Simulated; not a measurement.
# PtCu2, HSE06: a self-consistent calculation at fixed positions

Program: an electronic-structure code (development build), plane waves with its own PAW datasets. The cell is a known structure type with other elements put in, at an estimated volume. It was generated, and needn't be a real material.

## Input

Lengths are in Å, energies in eV and positions fractional. Keys for the starting density, mixing and convergence are left out.

```yaml
crystal:
  lattice:
    - [0.0, 2.79450281, 2.79450281]
    - [2.79450281, 0.0, 2.79450281]
    - [2.79450281, 2.79450281, 0.0]
  atoms:
    - { symbol: Pt, position: [0.0, 0.0, 0.0] }
    - { symbol: Cu, position: [0.25, 0.25, 0.25], spin: 1.0 }
    - { symbol: Cu, position: [0.75, 0.75, 0.75], spin: 1.0 }
kpoints:
  mp_grid: { grid: [3, 3, 3], shift: [0, 0, 0] }
magnetization:
  spin_polarized: true
scf:
  occupations: { method: cold, width: 0.054 }
hamiltonian:
  pseudopotentials: { kind: paw }
  xc: hse06
basis:
  ecutwfc: 420
```

## Result

The hybrid ran on the mesh above. Its free energy and density were then corrected to a 6×6×6 mesh, by adding the change that a PBE run showed between the two meshes.

- Free energy: -25772.4283 eV per cell, -8590.8094 eV per atom (its zero depends on the PAW datasets)
- Valence electrons: 56
- k-points at the start of the run: 4
- Spin: collinear, with every site's spin moment under 0.01 μB

Electrons near each atom are the smooth valence density's integral over a sphere (radii in Å: Pt 1.40, Cu 1.40). The spheres may overlap, only waves up to 11 Å⁻¹ are summed, and the values aren't ionic charges.

| Atom | Electrons |
|---|---|
| Pt 1 | 17.30 |
| Cu 2 | 18.81 |
| Cu 3 | 18.81 |

Long-wave Fourier components of the smooth valence density, as its integral over the cell times exp(-iG·r), in electrons:

| h k l | d, Å | Re | Im |
|---|---|---|---|
| 0 1 0 | 3.227 | 11.6 | 0.00 |
| 1 0 0 | 3.227 | 11.6 | 0.00 |
| 1 1 1 | 3.227 | 11.6 | 0.00 |
| 0 0 1 | 3.227 | 11.6 | 0.00 |
| 0 1 1 | 2.795 | -18.0 | 0.00 |
| 1 0 1 | 2.795 | -18.0 | 0.00 |
| 1 1 0 | 2.795 | -18.0 | 0.00 |
| 0 1 -1 | 1.976 | 28.9 | 0.00 |
| 1 0 -1 | 1.976 | 28.9 | 0.00 |
| 1 1 2 | 1.976 | 28.9 | 0.00 |
| 1 2 1 | 1.976 | 28.9 | 0.00 |
| 1 -1 0 | 1.976 | 28.9 | 0.00 |
| 2 1 1 | 1.976 | 28.9 | 0.00 |
| 0 1 2 | 1.685 | 4.47 | 0.00 |

This state isn't known to be the ground state.
